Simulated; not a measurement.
# NdRh2Ge2, PBE: a self-consistent calculation at fixed positions

Program: an electronic-structure code (development build), plane waves with its own PAW datasets. The cell is a known structure type with other elements put in, then strained and with its atoms displaced. It was generated, and needn't be a real material.

## Input

Lengths are in Å, energies in eV and positions fractional. Keys for the starting density, mixing and convergence are left out.

```yaml
crystal:
  lattice:
    - [0.049463, 4.176833, 0.041512]
    - [4.224497, 0.049463, 0.020138]
    - [2.111878, 2.061403, -5.293149]
  atoms:
    - { symbol: Nd, position: [0.987419, 0.042967, 0.981667] }
    - { symbol: Rh, position: [0.762008, 0.283569, 0.448651] }
    - { symbol: Rh, position: [0.213607, 0.713815, 0.518182] }
    - { symbol: Ge, position: [0.349284, 0.33897, 0.310127] }
    - { symbol: Ge, position: [0.58606, 0.548206, 0.755524] }
kpoints:
  mp_grid: { grid: [5, 5, 4], shift: [0.0, 0.0, 0.5] }
magnetization:
  spin_polarized: false
scf:
  occupations: { method: fermi_dirac }
  lower_state_search: "off"
hamiltonian:
  pseudopotentials: { kind: paw }
  xc: pbe
basis:
  ecutwfc: 420
```

## Result

- Free energy: -28727.8656 eV per cell, -5745.5731 eV per atom (its zero depends on the PAW datasets)
- Energy extrapolated to zero smearing: -28727.5334 eV per cell
- Valence electrons: 76
- k-points at the start of the run: 50
- Spin: not polarised

Electrons near each atom are the smooth valence density's integral over a sphere (radii in Å: Nd 1.40, Rh 1.40, Ge 1.40). The spheres may overlap, only waves up to 11 Å⁻¹ are summed, and the values aren't ionic charges.

| Atom | Electrons |
|---|---|
| Nd 1 | 11.49 |
| Rh 2 | 16.66 |
| Rh 3 | 16.49 |
| Ge 4 | 13.82 |
| Ge 5 | 13.28 |

Long-wave Fourier components of the smooth valence density, as its integral over the cell times exp(-iG·r), in electrons:

| h k l | d, Å | Re | Im |
|---|---|---|---|
| 0 0 1 | 5.323 | -21.8 | -0.87 |
| 0 1 0 | 3.938 | -13.7 | -8.49 |
| 0 1 1 | 3.914 | -1.65 | -2.91 |
| 1 0 0 | 3.913 | -3.38 | -2.26 |
| 1 0 1 | 3.862 | -1.79 | 1.97 |
| 1 1 1 | 3.005 | 2.73 | 1.78 |
| 1 -1 0 | 2.935 | 3.73 | -2.16 |
| 1 0 -1 | 2.730 | 11.9 | 5.75 |
| 0 1 -1 | 2.729 | 25.0 | 4.15 |
| 0 1 2 | 2.705 | 27.0 | -0.36 |
| 1 0 2 | 2.678 | 16.3 | -3.31 |
| 0 0 2 | 2.662 | 6.66 | 11.7 |
| 1 1 0 | 2.640 | 25.5 | 2.10 |
| 1 1 2 | 2.594 | 14.5 | 4.37 |

This state isn't known to be the ground state.
